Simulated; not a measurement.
# B6Cr4, HSE06: a self-consistent calculation at fixed positions

Program: an electronic-structure code (development build), plane waves with its own PAW datasets. The cell is a crystal's, with a point defect. It was generated, and needn't be a real material.

## Input

Lengths are in Å, energies in eV and positions fractional. Keys for the starting density, mixing and convergence are left out.

```yaml
crystal:
  lattice:
    - [3.017554, -0.008475, 0.003068]
    - [1.534141, -9.060502, -0.006081]
    - [-0.002995, -0.002484, -2.968165]
  atoms:
    - { symbol: B, position: [0.089474, 0.965098, 0.749363] }
    - { symbol: B, position: [0.010855, 0.043608, 0.167756] }
    - { symbol: B, position: [0.732217, 0.585918, 0.743472] }
    - { symbol: Cr, position: [0.301461, 0.408186, 0.357338] }
    - { symbol: B, position: [0.835673, 0.346431, 0.700583] }
    - { symbol: B, position: [0.165728, 0.653086, 0.294181] }
    - { symbol: Cr, position: [0.089983, 0.749606, 0.788143] }
    - { symbol: B, position: [0.899854, 0.245926, 0.293789] }
    - { symbol: Cr, position: [0.445021, 0.115307, 0.754818] }
    - { symbol: Cr, position: [0.570107, 0.874831, 0.297182] }
kpoints:
  mp_grid: { grid: [4, 1, 4], shift: [0, 0, 0] }
magnetization:
  spin_polarized: false
scf:
  occupations: { method: fermi_dirac }
hamiltonian:
  pseudopotentials: { kind: paw }
  xc: hse06
basis:
  ecutwfc: 420
```

## Result

The hybrid ran on the mesh above. Its free energy and density were then corrected to a 6×2×6 mesh, by adding the change that a PBE run showed between the two meshes.

- Free energy: -14433.1244 eV per cell, -1443.3124 eV per atom (its zero depends on the PAW datasets)
- Valence electrons: 74
- k-points at the start of the run: 10
- Spin: not polarised

Electrons near each atom are the smooth valence density's integral over a sphere (radii in Å: B 1.15, Cr 1.40). The spheres may overlap, only waves up to 11 Å⁻¹ are summed, and the values aren't ionic charges.

| Atom | Electrons |
|---|---|
| B 1 | 4.08 |
| B 2 | 3.88 |
| B 3 | 2.75 |
| Cr 4 | 14.27 |
| B 5 | 3.61 |
| B 6 | 3.82 |
| Cr 7 | 15.42 |
| B 8 | 3.48 |
| Cr 9 | 14.38 |
| Cr 10 | 14.41 |

Long-wave Fourier components of the smooth valence density, as its integral over the cell times exp(-iG·r), in electrons:

| h k l | d, Å | Re | Im |
|---|---|---|---|
| 0 1 0 | 9.056 | 8.10 | 5.20 |
| 0 2 0 | 4.528 | -4.44 | 8.47 |
| 0 3 0 | 3.019 | -5.31 | -17.5 |
| 1 1 0 | 2.979 | -10.7 | 14.1 |
| 1 0 0 | 2.974 | -7.22 | -12.0 |
| 0 0 1 | 2.968 | -6.69 | 2.45 |
| 0 1 1 | 2.822 | 3.19 | 9.11 |
| 0 1 -1 | 2.819 | 5.30 | -2.29 |
| 1 2 0 | 2.705 | -8.87 | -2.35 |
| 1 -1 0 | 2.693 | -5.42 | -2.08 |
| 0 2 1 | 2.484 | 16.8 | -15.5 |
| 0 2 -1 | 2.481 | -22.8 | 0.17 |
| 1 3 0 | 2.325 | -5.71 | -5.13 |
| 1 -2 0 | 2.312 | -8.26 | 2.40 |

This state isn't known to be the ground state.
